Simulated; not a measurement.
# SO2Gd2, r2SCAN with spin-orbit coupling: a self-consistent calculation at fixed positions

Program: an electronic-structure code (development build), plane waves with its own PAW datasets. The cell is a known structure type with other elements put in, at an estimated volume. It was generated, and needn't be a real material.

## Input

Lengths are in Å, energies in eV and positions fractional. Keys for the starting density, mixing and convergence are left out.

```yaml
crystal:
  lattice:
    - [1.922848, 3.330467, 0.0]
    - [-1.922848, 3.330467, 0.0]
    - [0.0, 0.0, 6.6347]
  atoms:
    - { symbol: S, position: [0.0, 0.0, 0.0] }
    - { symbol: O, position: [0.3333, 0.3334, 0.64] }
    - { symbol: O, position: [0.6667, 0.6666, 0.36] }
    - { symbol: Gd, position: [0.3333, 0.3334, 0.29], spin: 7, spin_axis: [0.0, 0.0, 1.0] }
    - { symbol: Gd, position: [0.6667, 0.6666, 0.71], spin: -7, spin_axis: [0.0, 0.0, 1.0] }
kpoints:
  mp_grid: { grid: [5, 5, 3], shift: [0.0, 0.0, 0.5] }
magnetization:
  noncollinear: true
  spin_orbit: true
scf:
  occupations: { method: cold, width: 0.0232 }
hamiltonian:
  pseudopotentials: { kind: paw_fr }
  xc: r2scan
basis:
  ecutwfc: 500
```

## Result

- Free energy: -20709.1588 eV per cell, -4141.8318 eV per atom (its zero depends on the PAW datasets)
- Energy extrapolated to zero smearing: -20709.1588 eV per cell
- Valence electrons: 54
- k-points at the start of the run: 40
- Spin: spinor wavefunctions
- Total spin moment of the cell: about (0.0, 0.0, 0.0) μB

Electrons near each atom are the smooth valence density's integral over a sphere (radii in Å: S 1.32, O 0.95, Gd 1.40). The spheres may overlap, only waves up to 11 Å⁻¹ are summed, and the values aren't ionic charges. The spin moments are the program's own, under a smooth weight round each atom that overlaps its neighbours', so an atom can show some of a neighbour's spin and they needn't add up to the total.

| Atom | Electrons | Spin moment (x, y, z), μB |
|---|---|---|
| S 1 | 5.45 | 0.00, 0.00, 0.00 |
| O 2 | 5.78 | 0.00, 0.00, -0.13 |
| O 3 | 5.78 | 0.00, 0.00, 0.13 |
| Gd 4 | 15.78 | 0.00, 0.00, 6.68 |
| Gd 5 | 15.78 | 0.00, 0.00, -6.68 |

Long-wave Fourier components of the smooth valence density, as its integral over the cell times exp(-iG·r), in electrons:

| h k l | d, Å | Re | Im |
|---|---|---|---|
| 0 0 1 | 6.635 | -9.81 | 0.00 |
| 0 1 0 | 3.330 | -13.1 | 0.00 |
| 1 1 0 | 3.330 | -13.1 | 0.00 |
| 1 0 0 | 3.330 | -13.1 | 0.00 |
| 0 0 2 | 3.317 | -18.4 | 0.00 |
| 0 1 1 | 2.977 | -3.03 | 0.00 |
| 0 1 -1 | 2.977 | 19.5 | 0.00 |
| 1 1 1 | 2.977 | 19.5 | 0.00 |
| 1 1 -1 | 2.977 | -3.04 | 0.00 |
| 1 0 1 | 2.977 | -3.04 | 0.00 |
| 1 0 -1 | 2.977 | 19.5 | 0.00 |
| 0 1 2 | 2.350 | 9.77 | 0.00 |
| 0 1 -2 | 2.350 | 8.84 | 0.00 |
| 1 0 2 | 2.350 | 9.77 | 0.00 |

This state isn't known to be the ground state.
